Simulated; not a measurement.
# Pt4O8Mg2, r2SCAN: a self-consistent calculation at fixed positions

Program: an electronic-structure code (development build), plane waves with its own PAW datasets. The cell is a slab in vacuum. It was generated, and needn't be a real material.

## Input

Lengths are in Å, energies in eV and positions fractional. Keys for the starting density, mixing and convergence are left out.

```yaml
crystal:
  lattice:
    - [6.249755, 0.0, 0.0]
    - [-3.323344, -5.499231, 0.0]
    - [0.0, 0.0, 21.36368027]
  atoms:
    - { symbol: Pt, position: [0.84871, 0.646241, 0.40291877] }
    - { symbol: Pt, position: [0.361436, 0.66147, 0.39787152] }
    - { symbol: Pt, position: [0.331863, 0.185916, 0.40210868] }
    - { symbol: Pt, position: [0.141028, 0.827756, 0.52712511] }
    - { symbol: O, position: [0.877119, 0.725317, 0.59086267] }
    - { symbol: O, position: [0.01658, 0.0013, 0.46479994] }
    - { symbol: O, position: [0.325718, 0.224727, 0.57987691] }
    - { symbol: O, position: [0.858169, 0.175187, 0.58360918] }
    - { symbol: O, position: [0.351931, 0.704722, 0.60212848] }
    - { symbol: O, position: [0.443219, 0.964226, 0.46027949] }
    - { symbol: O, position: [0.505131, 0.499092, 0.46257015] }
    - { symbol: O, position: [0.033808, 0.523237, 0.4615271] }
    - { symbol: Mg, position: [0.821046, 0.199122, 0.50467224] }
    - { symbol: Mg, position: [0.511994, 0.520197, 0.55758151] }
kpoints:
  mp_grid: { grid: [4, 4, 1], shift: [0.5, 0.5, 0.0] }
magnetization:
  spin_polarized: false
scf:
  occupations: { method: fermi_dirac, width: 0.1152 }
  lower_state_search: "off"
hamiltonian:
  pseudopotentials: { kind: paw }
  xc: r2scan
efield:
  axis: 3
  dipole_correction: true
basis:
  ecutwfc: 500
```

## Result

- Free energy: -58523.1371 eV per cell, -4180.2241 eV per atom (its zero depends on the PAW datasets)
- Energy extrapolated to zero smearing: -58522.7868 eV per cell
- Valence electrons: 140
- k-points at the start of the run: 8
- Spin: not polarised

Electrons near each atom are the smooth valence density's integral over a sphere (radii in Å: Pt 1.40, O 0.95, Mg 1.40). The spheres may overlap, only waves up to 11 Å⁻¹ are summed, and the values aren't ionic charges.

| Atom | Electrons |
|---|---|
| Pt 1 | 16.62 |
| Pt 2 | 16.60 |
| Pt 3 | 16.61 |
| Pt 4 | 16.70 |
| O 5 | 5.45 |
| O 6 | 5.52 |
| O 7 | 5.45 |
| O 8 | 5.37 |
| O 9 | 5.27 |
| O 10 | 5.56 |
| O 11 | 5.55 |
| O 12 | 5.59 |
| Mg 13 | 9.78 |
| Mg 14 | 10.00 |

Long-wave Fourier components of the smooth valence density, as its integral over the cell times exp(-iG·r), in electrons:

| h k l | d, Å | Re | Im |
|---|---|---|---|
| 0 0 1 | 21.364 | -123 | -17.1 |
| 0 0 2 | 10.682 | 80.1 | 25.7 |
| 0 0 3 | 7.121 | -27.6 | -22.2 |
| 1 -1 0 | 5.517 | 7.67 | -19.0 |
| 0 1 0 | 5.499 | -9.03 | 19.4 |
| 1 0 0 | 5.349 | -1.86 | -20.2 |
| 1 -1 1 | 5.342 | -11.6 | 14.7 |
| 1 -1 -1 | 5.342 | 0.43 | 19.3 |
| 0 0 4 | 5.341 | -15.4 | 9.41 |
| 0 1 1 | 5.326 | 10.1 | -10.8 |
| 0 1 -1 | 5.326 | 2.72 | -21.4 |
| 1 0 1 | 5.189 | -5.99 | 21.5 |
| 1 0 -1 | 5.189 | 5.78 | 12.5 |
| 1 -1 2 | 4.902 | 9.11 | -8.93 |

This state isn't known to be the ground state.
